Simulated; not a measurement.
# Se4Na2Nb2, a composed functional: a self-consistent calculation at fixed positions

Program: an electronic-structure code (development build), plane waves with its own PAW datasets. The cell is a known structure type with other elements put in, at an estimated volume. It was generated, and needn't be a real material.

## Input

Lengths are in Å, energies in eV and positions fractional. Keys for the starting density, mixing and convergence are left out.

```yaml
crystal:
  lattice:
    - [1.654192, 2.86514, 0.0]
    - [-1.654192, 2.86514, 0.0]
    - [0.0, 0.0, 16.042449]
  atoms:
    - { symbol: Se, position: [0.3333, 0.3334, 0.153] }
    - { symbol: Se, position: [0.6666, 0.6667, 0.653] }
    - { symbol: Se, position: [0.3333, 0.3334, 0.347] }
    - { symbol: Se, position: [0.6667, 0.6667, 0.847] }
    - { symbol: Na, position: [0.0, 0.0, 0.0] }
    - { symbol: Na, position: [0.0, 0.0, 0.5] }
    - { symbol: Nb, position: [0.0, 0.0, 0.25] }
    - { symbol: Nb, position: [0.0, 0.0, 0.75] }
kpoints:
  mp_grid: { grid: [4, 4, 1], shift: [0, 0, 0] }
magnetization:
  spin_polarized: false
scf:
  occupations: { method: gaussian, width: 0.0568 }
hamiltonian:
  pseudopotentials: { kind: paw }
  xc: { exchange: pbe, correlation: pbe, exx: { coeff: 0.202 } }
basis:
  ecutwfc: 420
```

## Result

The hybrid ran on the mesh above. Its free energy and density were then corrected to a 6×6×2 mesh, by adding the change that a PBE run showed between the two meshes.

- Free energy: -33968.3123 eV per cell, -4246.0390 eV per atom (its zero depends on the PAW datasets)
- Valence electrons: 108
- k-points at the start of the run: 7
- Spin: not polarised

Electrons near each atom are the smooth valence density's integral over a sphere (radii in Å: Se 1.40, Na 1.40, Nb 1.40). The spheres may overlap, only waves up to 11 Å⁻¹ are summed, and the values aren't ionic charges.

| Atom | Electrons |
|---|---|
| Se 1 | 15.46 |
| Se 2 | 15.46 |
| Se 3 | 15.46 |
| Se 4 | 15.46 |
| Na 5 | 8.25 |
| Na 6 | 8.25 |
| Nb 7 | 11.83 |
| Nb 8 | 11.83 |

Long-wave Fourier components of the smooth valence density, as its integral over the cell times exp(-iG·r), in electrons:

| h k l | d, Å | Re | Im |
|---|---|---|---|
| 0 0 2 | 8.021 | -27.5 | 0.00 |
| 0 0 4 | 4.011 | -6.74 | 0.00 |
| 0 1 0 | 2.865 | 4.79 | 0.01 |
| 1 0 0 | 2.865 | 4.80 | 0.00 |
| 1 1 0 | 2.865 | 4.80 | 0.00 |
| 0 1 1 | 2.821 | -29.7 | 0.01 |
| 0 1 -1 | 2.821 | 29.7 | -0.01 |
| 1 0 1 | 2.821 | -29.7 | 0.00 |
| 1 0 -1 | 2.821 | 29.7 | 0.01 |
| 1 1 1 | 2.821 | 29.7 | 0.00 |
| 1 1 -1 | 2.821 | -29.7 | 0.01 |
| 0 1 2 | 2.698 | 7.74 | 0.00 |
| 0 1 -2 | 2.698 | 7.74 | 0.00 |
| 1 0 2 | 2.698 | 7.74 | 0.01 |

This state isn't known to be the ground state.
